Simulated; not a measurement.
# Au2Ca2Ge2, r2SCAN: a self-consistent calculation at fixed positions

Program: an electronic-structure code (development build), plane waves with its own PAW datasets. The cell is a known structure type with other elements put in, then strained and with its atoms displaced. It was generated, and needn't be a real material.

## Input

Lengths are in Å, energies in eV and positions fractional. Keys for the starting density, mixing and convergence are left out.

```yaml
crystal:
  lattice:
    - [2.136457, 3.70093, -0.017348]
    - [-2.205298, 3.740675, -0.043563]
    - [0.044331, -0.059469, 7.240819]
  atoms:
    - { symbol: Au, position: [0.302989, 0.346987, 0.21591] }
    - { symbol: Au, position: [0.642596, 0.687048, 0.748802] }
    - { symbol: Ca, position: [0.02562, 0.002134, 0.008177] }
    - { symbol: Ca, position: [0.003672, 0.045796, 0.509604] }
    - { symbol: Ge, position: [0.356851, 0.305912, 0.725692] }
    - { symbol: Ge, position: [0.69087, 0.623686, 0.261421] }
kpoints:
  mp_grid: { grid: [5, 5, 3], shift: [0.0, 0.0, 0.0] }
magnetization:
  spin_polarized: false
scf:
  occupations: { method: fermi_dirac }
  lower_state_search: "off"
hamiltonian:
  pseudopotentials: { kind: paw }
  xc: r2scan
basis:
  ecutwfc: 500
```

## Result

- Free energy: -38579.1103 eV per cell, -6429.8517 eV per atom (its zero depends on the PAW datasets)
- Energy extrapolated to zero smearing: -38579.0514 eV per cell
- Valence electrons: 86
- k-points at the start of the run: 38
- Spin: not polarised

Electrons near each atom are the smooth valence density's integral over a sphere (radii in Å: Au 1.40, Ca 1.40, Ge 1.40). The spheres may overlap, only waves up to 11 Å⁻¹ are summed, and the values aren't ionic charges.

| Atom | Electrons |
|---|---|
| Au 1 | 18.16 |
| Au 2 | 18.16 |
| Ca 3 | 8.60 |
| Ca 4 | 8.61 |
| Ge 5 | 13.28 |
| Ge 6 | 13.29 |

Long-wave Fourier components of the smooth valence density, as its integral over the cell times exp(-iG·r), in electrons:

| h k l | d, Å | Re | Im |
|---|---|---|---|
| 0 0 1 | 7.240 | 0.67 | 0.36 |
| 0 1 0 | 3.780 | -11.8 | -3.16 |
| 1 0 0 | 3.720 | -10.7 | -1.89 |
| 1 1 0 | 3.720 | -11.9 | -4.86 |
| 0 0 2 | 3.620 | -33.7 | -8.99 |
| 0 1 -1 | 3.376 | 5.12 | -5.84 |
| 1 1 -1 | 3.331 | -3.51 | 2.42 |
| 0 1 1 | 3.325 | -5.39 | 6.36 |
| 1 0 1 | 3.312 | -3.92 | -9.37 |
| 1 0 -1 | 3.306 | 4.63 | 3.49 |
| 1 1 1 | 3.287 | 2.97 | 2.43 |
| 0 1 -2 | 2.639 | 35.3 | -2.93 |
| 1 1 -2 | 2.616 | 21.3 | -2.43 |
| 1 0 2 | 2.597 | 20.2 | -0.08 |

This state isn't known to be the ground state.
